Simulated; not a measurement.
# Sr4Mg4, r2SCAN: a self-consistent calculation at fixed positions

Program: an electronic-structure code (development build), plane waves with its own PAW datasets. The cell is strained, with displaced atoms. It was generated, and needn't be a real material.

## Input

Lengths are in Å, energies in eV and positions fractional. Keys for the starting density, mixing and convergence are left out.

```yaml
crystal:
  lattice:
    - [3.882414, 3.847581, -3.904374]
    - [-3.947948, 3.922738, 3.913997]
    - [3.922005, -0.027955, 3.91601]
  atoms:
    - { symbol: Sr, position: [0.270045, 0.249266, 0.470494] }
    - { symbol: Sr, position: [0.778184, 0.686922, 0.523339] }
    - { symbol: Sr, position: [0.511537, 0.976969, 0.029165] }
    - { symbol: Sr, position: [0.00264, 0.538688, 0.026628] }
    - { symbol: Mg, position: [0.95222, 0.99248, 0.064987] }
    - { symbol: Mg, position: [0.46115, 0.501707, 0.991617] }
    - { symbol: Mg, position: [0.797553, 0.289575, 0.523717] }
    - { symbol: Mg, position: [0.221396, 0.734921, 0.562702] }
kpoints:
  mp_grid: { grid: [3, 3, 3], shift: [0.0, 0.0, 0.0] }
magnetization:
  spin_polarized: false
scf:
  occupations: { method: cold, width: 0.0142 }
  lower_state_search: "off"
hamiltonian:
  pseudopotentials: { kind: paw }
  xc: r2scan
basis:
  ecutwfc: 500
```

## Result

- Free energy: -21923.4874 eV per cell, -2740.4359 eV per atom (its zero depends on the PAW datasets)
- Energy extrapolated to zero smearing: -21923.4872 eV per cell
- Valence electrons: 80
- k-points at the start of the run: 14
- Spin: not polarised

Electrons near each atom are the smooth valence density's integral over a sphere (radii in Å: Sr 1.40, Mg 1.40). The spheres may overlap, only waves up to 11 Å⁻¹ are summed, and the values aren't ionic charges.

| Atom | Electrons |
|---|---|
| Sr 1 | 8.08 |
| Sr 2 | 8.18 |
| Sr 3 | 8.08 |
| Sr 4 | 8.16 |
| Mg 5 | 8.93 |
| Mg 6 | 8.93 |
| Mg 7 | 8.97 |
| Mg 8 | 8.98 |

Long-wave Fourier components of the smooth valence density, as its integral over the cell times exp(-iG·r), in electrons:

| h k l | d, Å | Re | Im |
|---|---|---|---|
| 0 1 0 | 6.400 | -6.08 | 3.28 |
| 1 0 0 | 6.318 | 4.62 | 0.62 |
| 0 0 1 | 5.542 | 0.01 | -1.28 |
| 1 -1 0 | 5.532 | -1.45 | -1.09 |
| 0 1 -1 | 4.209 | 7.89 | 8.34 |
| 1 0 -1 | 4.182 | -5.77 | 2.50 |
| 0 1 1 | 4.171 | 1.13 | -1.15 |
| 1 0 1 | 4.151 | -3.72 | -1.88 |
| 1 -1 1 | 3.918 | 8.76 | 2.79 |
| 1 -1 -1 | 3.913 | 6.27 | 13.1 |
| 1 1 0 | 3.885 | 6.07 | 3.07 |
| 1 -2 0 | 3.350 | -1.98 | 5.94 |
| 2 -1 0 | 3.314 | -2.62 | -3.20 |
| 0 2 0 | 3.200 | 1.66 | -1.68 |

This state isn't known to be the ground state.
